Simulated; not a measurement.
# BeGe2O6, r2SCAN: a self-consistent calculation at fixed positions

Program: an electronic-structure code (development build), plane waves with its own PAW datasets. The cell is disordered. It was generated, and needn't be a real material.

## Input

Lengths are in Å, energies in eV and positions fractional. Keys for the starting density, mixing and convergence are left out.

```yaml
crystal:
  lattice:
    - [4.176051, 0.786013, -0.02781]
    - [0.358007, 4.697097, -0.566621]
    - [0.187927, 0.140613, 4.806889]
  atoms:
    - { symbol: Be, position: [0.608461, 0.521613, 0.03865] }
    - { symbol: Ge, position: [0.867941, 0.325322, 0.478427] }
    - { symbol: Ge, position: [0.25264, 0.691225, 0.621037] }
    - { symbol: O, position: [0.704156, 0.849115, 0.339127] }
    - { symbol: O, position: [0.365092, 0.174888, 0.007972] }
    - { symbol: O, position: [0.954619, 0.109386, 0.90024] }
    - { symbol: O, position: [0.103236, 0.580075, 0.170637] }
    - { symbol: O, position: [0.701732, 0.842212, 0.778527] }
    - { symbol: O, position: [0.406265, 0.173933, 0.605301] }
kpoints:
  mp_grid: { grid: [5, 4, 4], shift: [0.0, 0.0, 0.5] }
magnetization:
  spin_polarized: false
scf:
  occupations: { method: gaussian, width: 0.0532 }
  lower_state_search: "off"
hamiltonian:
  pseudopotentials: { kind: paw }
  xc: r2scan
basis:
  ecutwfc: 500
```

## Result

- Free energy: -12088.5656 eV per cell, -1343.1740 eV per atom (its zero depends on the PAW datasets)
- Energy extrapolated to zero smearing: -12088.5631 eV per cell
- Valence electrons: 66
- k-points at the start of the run: 40
- Spin: not polarised

Electrons near each atom are the smooth valence density's integral over a sphere (radii in Å: Be 1.31, Ge 1.40, O 0.95). The spheres may overlap, only waves up to 11 Å⁻¹ are summed, and the values aren't ionic charges.

| Atom | Electrons |
|---|---|
| Be 1 | 1.45 |
| Ge 2 | 12.60 |
| Ge 3 | 12.59 |
| O 4 | 5.39 |
| O 5 | 5.29 |
| O 6 | 5.38 |
| O 7 | 5.43 |
| O 8 | 5.42 |
| O 9 | 5.43 |

Long-wave Fourier components of the smooth valence density, as its integral over the cell times exp(-iG·r), in electrons:

| h k l | d, Å | Re | Im |
|---|---|---|---|
| 0 0 1 | 4.785 | -12.9 | 8.27 |
| 0 1 0 | 4.561 | -0.14 | -0.79 |
| 1 0 0 | 4.098 | 5.01 | -0.85 |
| 1 1 0 | 3.546 | -1.72 | 2.31 |
| 0 1 -1 | 3.481 | 9.61 | -6.63 |
| 1 0 1 | 3.212 | 4.50 | -6.93 |
| 0 1 1 | 3.147 | 4.77 | 3.84 |
| 1 0 -1 | 3.021 | -6.33 | 0.90 |
| 1 1 -1 | 2.883 | -6.49 | -1.14 |
| 1 1 1 | 2.816 | -6.84 | 12.1 |
| 1 -1 0 | 2.714 | -11.6 | 8.18 |
| 1 -1 1 | 2.470 | 12.6 | -2.57 |
| 0 0 2 | 2.393 | 7.16 | -5.28 |
| 0 2 0 | 2.280 | -14.6 | -4.29 |

This state isn't known to be the ground state.
